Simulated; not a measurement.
# Cs2Y2Te6Zn2, r2SCAN: a self-consistent calculation at fixed positions

Program: an electronic-structure code (development build), plane waves with its own PAW datasets. The cell is a crystal's, with a point defect. It was generated, and needn't be a real material.

## Input

Lengths are in Å, energies in eV and positions fractional. Keys for the starting density, mixing and convergence are left out.

```yaml
crystal:
  lattice:
    - [4.19501, -0.019428, 0.009179]
    - [2.134513, -7.99205, -0.030911]
    - [-0.024295, -0.049328, -11.302714]
  atoms:
    - { symbol: Cs, position: [0.748862, 0.496623, 0.748677] }
    - { symbol: Cs, position: [0.22692, 0.470796, 0.248455] }
    - { symbol: "Y", position: [0.014793, 0.996063, 0.009116] }
    - { symbol: "Y", position: [0.997944, 0.025469, 0.522412] }
    - { symbol: Te, position: [0.445072, 0.086952, 0.74204] }
    - { symbol: Zn, position: [0.535555, 0.931008, 0.264353] }
    - { symbol: Te, position: [0.401711, 0.25382, 0.948151] }
    - { symbol: Te, position: [0.643509, 0.747818, 0.450488] }
    - { symbol: Te, position: [0.634179, 0.736555, 0.074427] }
    - { symbol: Zn, position: [0.378678, 0.247944, 0.55272] }
    - { symbol: Te, position: [0.027729, 0.873937, 0.7365] }
    - { symbol: Te, position: [0.943214, 0.123768, 0.243224] }
kpoints:
  mp_grid: { grid: [5, 3, 2], shift: [0.5, 0.5, 0.5] }
magnetization:
  spin_polarized: false
scf:
  occupations: { method: gaussian, width: 0.2625 }
  lower_state_search: "off"
hamiltonian:
  pseudopotentials: { kind: paw }
  xc: r2scan
basis:
  ecutwfc: 500
```

## Result

- Free energy: -67718.6626 eV per cell, -5643.2219 eV per atom (its zero depends on the PAW datasets)
- Energy extrapolated to zero smearing: -67718.5869 eV per cell
- Valence electrons: 160
- k-points at the start of the run: 15
- Spin: not polarised

Electrons near each atom are the smooth valence density's integral over a sphere (radii in Å: Cs 1.40, Y 1.40, Te 1.40, Zn 1.40). The spheres may overlap, only waves up to 11 Å⁻¹ are summed, and the values aren't ionic charges.

| Atom | Electrons |
|---|---|
| Cs 1 | 6.71 |
| Cs 2 | 6.73 |
| Y 3 | 8.85 |
| Y 4 | 8.97 |
| Te 5 | 14.36 |
| Zn 6 | 11.37 |
| Te 7 | 14.31 |
| Te 8 | 14.22 |
| Te 9 | 14.27 |
| Zn 10 | 11.36 |
| Te 11 | 14.39 |
| Te 12 | 14.36 |

Long-wave Fourier components of the smooth valence density, as its integral over the cell times exp(-iG·r), in electrons:

| h k l | d, Å | Re | Im |
|---|---|---|---|
| 0 0 1 | 11.302 | 0.19 | 1.49 |
| 0 1 0 | 7.982 | 46.0 | -2.14 |
| 0 1 1 | 6.547 | 6.74 | -0.43 |
| 0 1 -1 | 6.493 | -13.0 | -6.56 |
| 0 0 2 | 5.651 | -8.13 | -7.84 |
| 0 1 2 | 4.632 | -9.42 | -2.04 |
| 0 1 -2 | 4.593 | -15.6 | 6.06 |
| 1 1 0 | 4.066 | -18.7 | 1.22 |
| 1 0 0 | 4.048 | -15.0 | 4.31 |
| 0 2 0 | 3.991 | -10.8 | -4.83 |
| 1 1 -1 | 3.829 | 20.5 | 0.66 |
| 1 1 1 | 3.824 | -14.9 | 3.08 |
| 1 0 -1 | 3.819 | -15.0 | -0.76 |
| 1 0 1 | 3.803 | 12.2 | -1.94 |

This state isn't known to be the ground state.
